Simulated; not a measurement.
# CoLaGe3, r2SCAN: a self-consistent calculation at fixed positions

Program: an electronic-structure code (development build), plane waves with its own PAW datasets. The cell is a known structure type with other elements put in, at an estimated volume. It was generated, and needn't be a real material.

## Input

Lengths are in Å, energies in eV and positions fractional. Keys for the starting density, mixing and convergence are left out.

```yaml
crystal:
  lattice:
    - [0.0, 4.396514, 0.0]
    - [4.396514, 0.0, 0.0]
    - [2.198257, 2.198257, -5.002877]
  atoms:
    - { symbol: Co, position: [0.0, 0.0, 0.0] }
    - { symbol: La, position: [0.3344, 0.3344, 0.3312] }
    - { symbol: Ge, position: [0.7707, 0.7707, 0.4586] }
    - { symbol: Ge, position: [0.5985, 0.0985, 0.803] }
    - { symbol: Ge, position: [0.0985, 0.5985, 0.803] }
kpoints:
  mp_grid: { grid: [5, 5, 4], shift: [0.0, 0.0, 0.5] }
magnetization:
  spin_polarized: false
scf:
  occupations: { method: fermi_dirac }
  lower_state_search: "off"
hamiltonian:
  pseudopotentials: { kind: paw }
  xc: r2scan
basis:
  ecutwfc: 500
```

## Result

- Free energy: -24307.7609 eV per cell, -4861.5522 eV per atom (its zero depends on the PAW datasets)
- Energy extrapolated to zero smearing: -24307.7308 eV per cell
- Valence electrons: 70
- k-points at the start of the run: 30
- Spin: not polarised

Electrons near each atom are the smooth valence density's integral over a sphere (radii in Å: Co 1.39, La 1.40, Ge 1.40). The spheres may overlap, only waves up to 11 Å⁻¹ are summed, and the values aren't ionic charges.

| Atom | Electrons |
|---|---|
| Co 1 | 16.89 |
| La 2 | 8.25 |
| Ge 3 | 13.04 |
| Ge 4 | 12.98 |
| Ge 5 | 12.98 |

Long-wave Fourier components of the smooth valence density, as its integral over the cell times exp(-iG·r), in electrons:

| h k l | d, Å | Re | Im |
|---|---|---|---|
| 0 0 1 | 5.003 | 7.83 | 13.2 |
| 0 1 0 | 4.025 | 12.8 | 5.92 |
| 0 1 1 | 4.025 | 12.8 | -5.92 |
| 1 0 0 | 4.025 | 12.8 | 5.92 |
| 1 0 1 | 4.025 | 12.8 | -5.92 |
| 1 1 1 | 3.109 | 7.17 | 0.00 |
| 1 -1 0 | 3.109 | 7.17 | 0.00 |
| 0 1 2 | 2.657 | 11.5 | 8.39 |
| 0 1 -1 | 2.657 | 11.5 | -8.39 |
| 1 0 2 | 2.657 | 11.5 | 8.39 |
| 1 0 -1 | 2.657 | 11.5 | -8.39 |
| 1 1 0 | 2.640 | -4.25 | 21.9 |
| 1 1 2 | 2.640 | -4.25 | -21.9 |
| 1 -1 1 | 2.640 | -4.25 | -21.9 |

This state isn't known to be the ground state.
